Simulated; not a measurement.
# NaNbSe2, r2SCANh: a self-consistent calculation at fixed positions

Program: an electronic-structure code (development build), plane waves with its own PAW datasets. The cell is a known structure type with other elements put in, at an estimated volume. It was generated, and needn't be a real material.

## Input

Lengths are in Å, energies in eV and positions fractional. Keys for the starting density, mixing and convergence are left out.

```yaml
crystal:
  lattice:
    - [1.924536, 3.333394, 0.0]
    - [-1.924536, 3.333394, 0.0]
    - [0.0, -2.222259, 6.77933]
  atoms:
    - { symbol: Na, position: [0.0, 0.0, 0.0], spin: 0.0 }
    - { symbol: Nb, position: [0.5, 0.5, 0.5], spin: 1.0 }
    - { symbol: Se, position: [0.23958, 0.23958, 0.71874], spin: 0.0 }
    - { symbol: Se, position: [0.76042, 0.76042, 0.28126], spin: 0.0 }
kpoints:
  mp_grid: { grid: [3, 3, 2], shift: [0, 0, 0] }
magnetization:
  spin_polarized: true
scf:
  occupations: { method: fermi_dirac }
hamiltonian:
  pseudopotentials: { kind: paw }
  xc: r2scanh
basis:
  ecutwfc: 500
```

## Result

The hybrid ran on the mesh above. Its free energy and density were then corrected to a 6×6×3 mesh, by adding the change that an r2SCAN run showed between the two meshes.

- Free energy: -17011.4060 eV per cell, -4252.8515 eV per atom (its zero depends on the PAW datasets)
- Valence electrons: 54
- k-points at the start of the run: 8
- Spin: collinear
- Total spin moment of the cell: about 0.1 μB

Electrons near each atom are the smooth valence density's integral over a sphere (radii in Å: Na 1.40, Nb 1.40, Se 1.40). The spheres may overlap, only waves up to 11 Å⁻¹ are summed, and the values aren't ionic charges. The spin moments are the program's own, from other spheres that don't overlap.

| Atom | Electrons | Spin moment, μB |
|---|---|---|
| Na 1 | 8.27 | 0.00 |
| Nb 2 | 11.16 | 0.17 |
| Se 3 | 15.25 | -0.01 |
| Se 4 | 15.25 | -0.01 |

Long-wave Fourier components of the smooth valence density, as the integral over the cell of the density times exp(-iG·r), in electrons:

| h k l | d, Å | Re | Im |
|---|---|---|---|
| 0 0 1 | 6.779 | -8.65 | 0.00 |
| 0 0 2 | 3.390 | -7.31 | 0.00 |
| 1 1 -1 | 3.289 | 0.97 | 0.00 |
| 1 0 0 | 3.289 | 0.98 | 0.00 |
| 0 1 0 | 3.289 | 0.98 | 0.00 |
| 1 0 -1 | 3.168 | -8.52 | 0.00 |
| 1 1 0 | 3.168 | -8.52 | 0.00 |
| 0 1 -1 | 3.168 | -8.52 | 0.00 |
| 1 0 1 | 2.788 | 32.6 | 0.00 |
| 1 1 -2 | 2.788 | 32.6 | 0.00 |
| 0 1 1 | 2.788 | 32.6 | 0.00 |
| 1 0 -2 | 2.578 | 6.94 | 0.00 |
| 1 1 1 | 2.578 | 6.94 | 0.00 |
| 0 1 -2 | 2.578 | 6.94 | 0.00 |

This state isn't known to be the ground state. The atoms' spin moments are those before the correction to the finer mesh.
